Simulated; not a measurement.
# Ho4O4Cl4, PBE: a self-consistent calculation at fixed positions

Program: an electronic-structure code (development build), plane waves with its own PAW datasets. The cell matches entry 9009168 of the Crystallography Open Database, at 0.978 times its volume per atom.

## Input

Lengths are in Å, energies in eV and positions fractional. Keys for the starting density, mixing and convergence are left out.

```yaml
crystal:
  lattice:
    - [3.86480315, 3.86480315, 0.0]
    - [3.86480315, -3.86480315, 0.0]
    - [0.0, 0.0, 6.55418197]
  atoms:
    - { symbol: Ho, position: [0.25, 0.75, 0.17] }
    - { symbol: Ho, position: [0.75, 0.25, 0.17] }
    - { symbol: Ho, position: [0.25, 0.25, 0.83] }
    - { symbol: Ho, position: [0.75, 0.75, 0.83] }
    - { symbol: O, position: [0.0, 0.0, 0.0] }
    - { symbol: O, position: [0.5, 0.5, 0.0] }
    - { symbol: O, position: [0.0, 0.5, 0.0] }
    - { symbol: O, position: [0.5, 0.0, 0.0] }
    - { symbol: Cl, position: [0.25, 0.75, 0.63] }
    - { symbol: Cl, position: [0.75, 0.25, 0.63] }
    - { symbol: Cl, position: [0.25, 0.25, 0.37] }
    - { symbol: Cl, position: [0.75, 0.75, 0.37] }
kpoints:
  mp_grid: { grid: [4, 4, 3], shift: [0.0, 0.0, 0.0] }
magnetization:
  spin_polarized: true
scf:
  occupations: { method: fermi_dirac, width: 0.096 }
hamiltonian:
  pseudopotentials: { kind: paw }
  xc: pbe
basis:
  ecutwfc: 420
```

## Result

- Free energy: -51889.4148 eV per cell, -4324.1179 eV per atom (its zero depends on the PAW datasets)
- Energy extrapolated to zero smearing: -51889.3935 eV per cell
- Valence electrons: 136
- k-points at the start of the run: 26 (the crystal's symmetry wasn't imposed)
- Spin: collinear
- Total spin moment of the cell: about 16.0 μB

Electrons near each atom are the smooth valence density's integral over a sphere (radii in Å: Ho 1.40, O 0.95, Cl 1.28). The spheres may overlap, only waves up to 11 Å⁻¹ are summed, and the values aren't ionic charges. The spin moments are the program's own, from other spheres that don't overlap.

| Atom | Electrons | Spin moment, μB |
|---|---|---|
| Ho 1 | 18.94 | 3.85 |
| Ho 2 | 18.94 | 3.85 |
| Ho 3 | 18.94 | 3.85 |
| Ho 4 | 18.94 | 3.85 |
| O 5 | 5.77 | 0.06 |
| O 6 | 5.77 | 0.07 |
| O 7 | 5.77 | 0.07 |
| O 8 | 5.77 | 0.07 |
| Cl 9 | 6.27 | 0.02 |
| Cl 10 | 6.27 | 0.02 |
| Cl 11 | 6.27 | 0.02 |
| Cl 12 | 6.27 | 0.02 |

Long-wave Fourier components of the smooth valence density, as its integral over the cell times exp(-iG·r), in electrons:

| h k l | d, Å | Re | Im |
|---|---|---|---|
| 0 0 1 | 6.554 | 42.2 | 0.00 |
| 1 1 1 | 3.329 | 0.00 | -38.5 |
| 1 1 -1 | 3.329 | 0.00 | 38.5 |
| 1 -1 1 | 3.329 | 0.00 | 38.5 |
| 1 -1 -1 | 3.329 | 0.00 | -38.5 |
| 0 0 2 | 3.277 | -12.2 | 0.00 |
| 0 2 0 | 2.733 | -45.4 | 0.00 |
| 2 0 0 | 2.733 | -45.4 | 0.00 |
| 0 2 1 | 2.522 | 0.55 | 0.00 |
| 0 2 -1 | 2.522 | 0.55 | 0.00 |
| 2 0 1 | 2.522 | 0.55 | 0.00 |
| 2 0 -1 | 2.522 | 0.55 | 0.00 |
| 1 1 2 | 2.499 | 0.00 | -49.9 |
| 1 1 -2 | 2.499 | 0.00 | 49.9 |

This state isn't known to be the ground state. An open f shell has many self-consistent states, and a run often ends in a higher one.
